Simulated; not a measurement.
# PrN, a composed functional: a self-consistent calculation at fixed positions

Program: an electronic-structure code (development build), plane waves with its own PAW datasets. The cell is a known structure type with other elements put in, then strained and with its atoms displaced. It was generated, and needn't be a real material.

## Input

Lengths are in Å, energies in eV and positions fractional. Keys for the starting density, mixing and convergence are left out.

```yaml
crystal:
  lattice:
    - [-0.097879, 2.632828, 2.584606]
    - [2.338935, 0.047316, 2.439412]
    - [2.448692, 2.59739, -0.06244]
  atoms:
    - { symbol: Pr, position: [0.929413, 0.136006, 0.01611], spin: 2.0 }
    - { symbol: "N", position: [0.475262, 0.569466, 0.443583], spin: 0.0 }
kpoints:
  mp_grid: { grid: [6, 6, 6], shift: [0.5, 0.5, 0.5] }
magnetization:
  spin_polarized: true
scf:
  occupations: { method: gaussian, width: 0.0326 }
hamiltonian:
  pseudopotentials: { kind: paw }
  xc: { exchange: r2scan, correlation: pbesol }
basis:
  ecutwfc: 500
```

## Result

- Free energy: -7348.0314 eV per cell, -3674.0157 eV per atom (its zero depends on the PAW datasets)
- Energy extrapolated to zero smearing: -7348.0313 eV per cell
- Valence electrons: 18
- k-points at the start of the run: 108
- Spin: collinear
- Total spin moment of the cell: about 2.0 μB

Electrons near each atom are the smooth valence density's integral over a sphere (radii in Å: Pr 1.40, N 1.02). The spheres may overlap, only waves up to 11 Å⁻¹ are summed, and the values aren't ionic charges. The spin moments are the program's own, from other spheres that don't overlap.

| Atom | Electrons | Spin moment, μB |
|---|---|---|
| Pr 1 | 10.68 | 1.77 |
| N 2 | 4.95 | -0.10 |

Long-wave Fourier components of the smooth valence density, as its integral over the cell times exp(-iG·r), in electrons:

| h k l | d, Å | Re | Im |
|---|---|---|---|
| 1 0 0 | 3.021 | 1.60 | 1.91 |
| 0 0 1 | 2.969 | 2.23 | -1.81 |
| 1 1 1 | 2.863 | 1.18 | -2.85 |
| 0 1 0 | 2.795 | 0.30 | -2.43 |
| 1 0 1 | 2.590 | 6.97 | 3.04 |
| 1 1 0 | 2.535 | 6.86 | -2.56 |
| 0 1 1 | 2.436 | 5.19 | -3.44 |
| 2 1 1 | 1.842 | 3.46 | 0.29 |
| 1 0 -1 | 1.835 | 3.17 | 0.55 |
| 0 1 -1 | 1.783 | 2.24 | -2.17 |
| 1 1 2 | 1.781 | 2.73 | -0.24 |
| 1 -1 0 | 1.769 | 1.72 | 2.34 |
| 1 2 1 | 1.688 | 1.54 | -1.61 |
| 2 1 0 | 1.577 | -0.35 | 0.15 |

This state isn't known to be the ground state. An open f shell has many self-consistent states, and a run often ends in a higher one.
